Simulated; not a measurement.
# As4C2, PBE: a self-consistent calculation at fixed positions

Program: an electronic-structure code (development build), plane waves with its own PAW datasets. The cell is a known structure type with other elements put in, at an estimated volume. It was generated, and needn't be a real material.

## Input

Lengths are in Å, energies in eV and positions fractional. Keys for the starting density, mixing and convergence are left out.

```yaml
crystal:
  lattice:
    - [3.529129, 0.0, 0.0]
    - [0.0, 3.529129, 0.0]
    - [0.0, 0.0, 7.228133]
  atoms:
    - { symbol: As, position: [0.0, 0.5, 0.33] }
    - { symbol: As, position: [0.5, 0.0, 0.67] }
    - { symbol: As, position: [0.0, 0.0, 0.0] }
    - { symbol: As, position: [0.5, 0.5, 0.0] }
    - { symbol: C, position: [0.0, 0.5, 0.735] }
    - { symbol: C, position: [0.5, 0.0, 0.265] }
kpoints:
  mp_grid: { grid: [5, 5, 3], shift: [0.0, 0.0, 0.5] }
magnetization:
  spin_polarized: false
scf:
  occupations: { method: fermi_dirac }
  lower_state_search: "off"
hamiltonian:
  pseudopotentials: { kind: paw }
  xc: pbe
basis:
  ecutwfc: 420
```

## Result

- Free energy: -19915.0943 eV per cell, -3319.1824 eV per atom (its zero depends on the PAW datasets)
- Energy extrapolated to zero smearing: -19915.0325 eV per cell
- Valence electrons: 68
- k-points at the start of the run: 12
- Spin: not polarised

Electrons near each atom are the smooth valence density's integral over a sphere (radii in Å: As 1.40, C 1.06). The spheres may overlap, only waves up to 11 Å⁻¹ are summed, and the values aren't ionic charges.

| Atom | Electrons |
|---|---|
| As 1 | 13.68 |
| As 2 | 13.68 |
| As 3 | 14.23 |
| As 4 | 14.23 |
| C 5 | 3.28 |
| C 6 | 3.28 |

Long-wave Fourier components of the smooth valence density, as its integral over the cell times exp(-iG·r), in electrons:

| h k l | d, Å | Re | Im |
|---|---|---|---|
| 0 0 1 | 7.228 | 13.6 | 0.00 |
| 0 0 2 | 3.614 | 5.06 | 0.00 |
| 0 1 1 | 3.171 | 0.00 | 13.3 |
| 0 1 -1 | 3.171 | 0.00 | -13.3 |
| 1 0 1 | 3.171 | 0.00 | -13.3 |
| 1 0 -1 | 3.171 | 0.00 | 13.3 |
| 0 1 2 | 2.525 | 0.00 | -14.1 |
| 0 1 -2 | 2.525 | 0.00 | 14.1 |
| 1 0 2 | 2.525 | 0.00 | 14.1 |
| 1 0 -2 | 2.525 | 0.00 | -14.1 |
| 1 1 0 | 2.495 | -3.51 | 0.00 |
| 1 -1 0 | 2.495 | -3.51 | 0.00 |
| 0 0 3 | 2.409 | 34.8 | 0.00 |
| 1 1 1 | 2.359 | 24.9 | 0.00 |

This state isn't known to be the ground state.
